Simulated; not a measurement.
# PdRb2Br6, a composed functional: a self-consistent calculation at fixed positions

Program: an electronic-structure code (development build), plane waves with its own PAW datasets. The cell matches entry 1010637 of the Crystallography Open Database, at 1.017 times its volume per atom.

## Input

Lengths are in Å, energies in eV and positions fractional. Keys for the starting density, mixing and convergence are left out.

```yaml
crystal:
  lattice:
    - [0.0, 5.037965, 5.037965]
    - [5.037965, 0.0, 5.037965]
    - [5.037965, 5.037965, 0.0]
  atoms:
    - { symbol: Pd, position: [0.0, 0.0, 0.0] }
    - { symbol: Rb, position: [0.25, 0.25, 0.25] }
    - { symbol: Rb, position: [0.75, 0.75, 0.75] }
    - { symbol: Br, position: [0.75, 0.25, 0.25] }
    - { symbol: Br, position: [0.25, 0.75, 0.25] }
    - { symbol: Br, position: [0.25, 0.75, 0.75] }
    - { symbol: Br, position: [0.75, 0.25, 0.75] }
    - { symbol: Br, position: [0.25, 0.25, 0.75] }
    - { symbol: Br, position: [0.75, 0.75, 0.25] }
kpoints:
  mp_grid: { grid: [3, 3, 3], shift: [0.0, 0.0, 0.0] }
magnetization:
  spin_polarized: false
scf:
  occupations: { method: cold, width: 0.1098 }
  lower_state_search: "off"
hamiltonian:
  pseudopotentials: { kind: paw }
  xc: { exchange: b88, correlation: vwn5 }
basis:
  ecutwfc: 420
```

## Result

- Free energy: -30706.4503 eV per cell, -3411.8278 eV per atom (its zero depends on the PAW datasets)
- Energy extrapolated to zero smearing: -30706.4503 eV per cell
- Valence electrons: 78
- k-points at the start of the run: 4
- Spin: not polarised

Electrons near each atom are the smooth valence density's integral over a sphere (radii in Å: Pd 1.40, Rb 1.40, Br 1.40). The spheres may overlap, only waves up to 11 Å⁻¹ are summed, and the values aren't ionic charges.

| Atom | Electrons |
|---|---|
| Pd 1 | 17.27 |
| Rb 2 | 7.47 |
| Rb 3 | 7.47 |
| Br 4 | 6.10 |
| Br 5 | 6.10 |
| Br 6 | 6.10 |
| Br 7 | 6.10 |
| Br 8 | 6.10 |
| Br 9 | 6.10 |

Long-wave Fourier components of the smooth valence density, as its integral over the cell times exp(-iG·r), in electrons:

| h k l | d, Å | Re | Im |
|---|---|---|---|
| 0 0 1 | 5.817 | 15.8 | 0.00 |
| 0 1 0 | 5.817 | 15.8 | 0.00 |
| 1 0 0 | 5.817 | 15.8 | 0.00 |
| 1 1 1 | 5.817 | 15.8 | 0.00 |
| 0 1 1 | 5.038 | 12.2 | 0.00 |
| 1 0 1 | 5.038 | 12.2 | 0.00 |
| 1 1 0 | 5.038 | 12.2 | 0.00 |
| 0 1 -1 | 3.562 | 15.3 | 0.00 |
| 1 0 -1 | 3.562 | 15.3 | 0.00 |
| 1 1 2 | 3.562 | 15.3 | 0.00 |
| 1 2 1 | 3.562 | 15.3 | 0.00 |
| 1 -1 0 | 3.562 | 15.3 | 0.00 |
| 2 1 1 | 3.562 | 15.3 | 0.00 |
| 0 1 2 | 3.038 | 11.7 | 0.00 |

This state isn't known to be the ground state.
